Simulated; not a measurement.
# MnGa6Gd2, PBE +U: a self-consistent calculation at fixed positions

Program: an electronic-structure code (development build), plane waves with its own PAW datasets. The cell is strained, with displaced atoms. It was generated, and needn't be a real material.

## Input

Lengths are in Å, energies in eV and positions fractional. Keys for the starting density, mixing and convergence are left out.

```yaml
crystal:
  lattice:
    - [0.00545, 4.367528, 4.365124]
    - [4.342073, 0.014178, 4.356396]
    - [4.345383, 4.362111, 0.010868]
  atoms:
    - { symbol: Mn, position: [0.543537, 0.450825, 0.478034] }
    - { symbol: Ga, position: [0.819193, 0.212338, 0.226156] }
    - { symbol: Ga, position: [0.215783, 0.785974, 0.216782] }
    - { symbol: Ga, position: [0.235674, 0.769212, 0.740195] }
    - { symbol: Ga, position: [0.776185, 0.212728, 0.808001] }
    - { symbol: Ga, position: [0.212232, 0.200502, 0.799231] }
    - { symbol: Ga, position: [0.756978, 0.776712, 0.242033] }
    - { symbol: Gd, position: [0.281444, 0.246264, 0.284069] }
    - { symbol: Gd, position: [0.767401, 0.705342, 0.788468] }
kpoints:
  mp_grid: { grid: [4, 4, 4], shift: [0.5, 0.5, 0.0] }
magnetization:
  spin_polarized: true
scf:
  occupations: { method: fermi_dirac, width: 0.026 }
hamiltonian:
  pseudopotentials: { kind: paw }
  xc: pbe
  hubbard:
    projectors: all-electron-ortho-atomic
    sites:
      - { species: Gd, l: f, u_eff: 7.3 }
      - { species: Mn, l: d, u_eff: 6.92 }
basis:
  ecutwfc: 420
```

## Result

- Free energy: -45260.5718 eV per cell, -5028.9524 eV per atom (its zero depends on the PAW datasets)
- Energy extrapolated to zero smearing: -45260.5696 eV per cell
- Valence electrons: 129
- k-points at the start of the run: 32
- Spin: collinear
- Total spin moment of the cell: about -3.5 μB

Electrons near each atom are the smooth valence density's integral over a sphere (radii in Å: Mn 1.40, Ga 1.40, Gd 1.40). The spheres may overlap, only waves up to 11 Å⁻¹ are summed, and the values aren't ionic charges. The spin moments are the program's own, from other spheres that don't overlap.

| Atom | Electrons | Spin moment, μB |
|---|---|---|
| Mn 1 | 14.66 | -3.56 |
| Ga 2 | 12.52 | 0.03 |
| Ga 3 | 12.23 | 0.03 |
| Ga 4 | 12.07 | 0.03 |
| Ga 5 | 12.22 | 0.03 |
| Ga 6 | 12.34 | 0.05 |
| Ga 7 | 12.19 | 0.04 |
| Gd 8 | 15.79 | -7.04 |
| Gd 9 | 15.79 | 7.10 |

Long-wave Fourier components of the smooth valence density, as its integral over the cell times exp(-iG·r), in electrons:

| h k l | d, Å | Re | Im |
|---|---|---|---|
| 1 1 1 | 5.036 | 0.73 | -3.39 |
| 1 0 0 | 5.028 | -0.64 | 3.10 |
| 0 0 1 | 5.019 | -1.16 | -2.79 |
| 0 1 0 | 5.014 | -1.60 | -3.87 |
| 1 0 1 | 4.358 | 10.7 | 7.26 |
| 1 1 0 | 4.355 | 8.95 | -4.67 |
| 0 1 1 | 4.341 | 6.68 | 1.18 |
| 2 1 1 | 3.087 | 13.1 | -14.0 |
| 1 1 2 | 3.079 | 13.0 | -7.48 |
| 1 2 1 | 3.075 | 13.1 | -0.24 |
| 1 0 -1 | 3.074 | 14.9 | 0.13 |
| 0 1 -1 | 3.074 | 15.5 | 4.01 |
| 1 -1 0 | 3.072 | 14.1 | -8.24 |
| 2 1 2 | 2.631 | -25.1 | 3.05 |

This state isn't known to be the ground state.
